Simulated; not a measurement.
# SeZn, r2SCAN: a self-consistent calculation at fixed positions

Program: an electronic-structure code (development build), plane waves with its own PAW datasets. The cell matches entry 1539324 of the Crystallography Open Database, at 0.973 times its volume per atom.

## Input

Lengths are in Å, energies in eV and positions fractional. Keys for the starting density, mixing and convergence are left out.

```yaml
crystal:
  lattice:
    - [0.0, 2.799654, 2.799654]
    - [2.799654, 0.0, 2.799654]
    - [2.799654, 2.799654, 0.0]
  atoms:
    - { symbol: Se, position: [0.0, 0.0, 0.0] }
    - { symbol: Zn, position: [0.25, 0.25, 0.25] }
kpoints:
  mp_grid: { grid: [6, 6, 6], shift: [0.0, 0.0, 0.0] }
magnetization:
  spin_polarized: false
scf:
  occupations: { method: cold, width: 0.0126 }
  lower_state_search: "off"
hamiltonian:
  pseudopotentials: { kind: paw }
  xc: r2scan
basis:
  ecutwfc: 500
```

## Result

- Free energy: -8805.4821 eV per cell, -4402.7411 eV per atom (its zero depends on the PAW datasets)
- Energy extrapolated to zero smearing: -8805.4821 eV per cell
- Valence electrons: 28
- k-points at the start of the run: 16
- Spin: not polarised

Electrons near each atom are the smooth valence density's integral over a sphere (radii in Å: Se 1.40, Zn 1.40). The spheres may overlap, only waves up to 11 Å⁻¹ are summed, and the values aren't ionic charges.

| Atom | Electrons |
|---|---|
| Se 1 | 15.23 |
| Zn 2 | 11.37 |

Long-wave Fourier components of the smooth valence density, as its integral over the cell times exp(-iG·r), in electrons:

| h k l | d, Å | Re | Im |
|---|---|---|---|
| 0 0 1 | 3.233 | 11.5 | -8.74 |
| 0 1 0 | 3.233 | 11.5 | -8.74 |
| 1 0 0 | 3.233 | 11.5 | -8.74 |
| 1 1 1 | 3.233 | 11.5 | 8.74 |
| 0 1 1 | 2.800 | 2.30 | 0.00 |
| 1 0 1 | 2.800 | 2.30 | 0.00 |
| 1 1 0 | 2.800 | 2.30 | 0.00 |
| 0 1 -1 | 1.980 | 14.0 | 0.00 |
| 1 0 -1 | 1.980 | 14.0 | 0.00 |
| 1 1 2 | 1.980 | 14.0 | 0.00 |
| 1 2 1 | 1.980 | 14.0 | 0.00 |
| 1 -1 0 | 1.980 | 14.0 | 0.00 |
| 2 1 1 | 1.980 | 14.0 | 0.00 |
| 1 1 -1 | 1.688 | 6.43 | -5.49 |

This state isn't known to be the ground state.
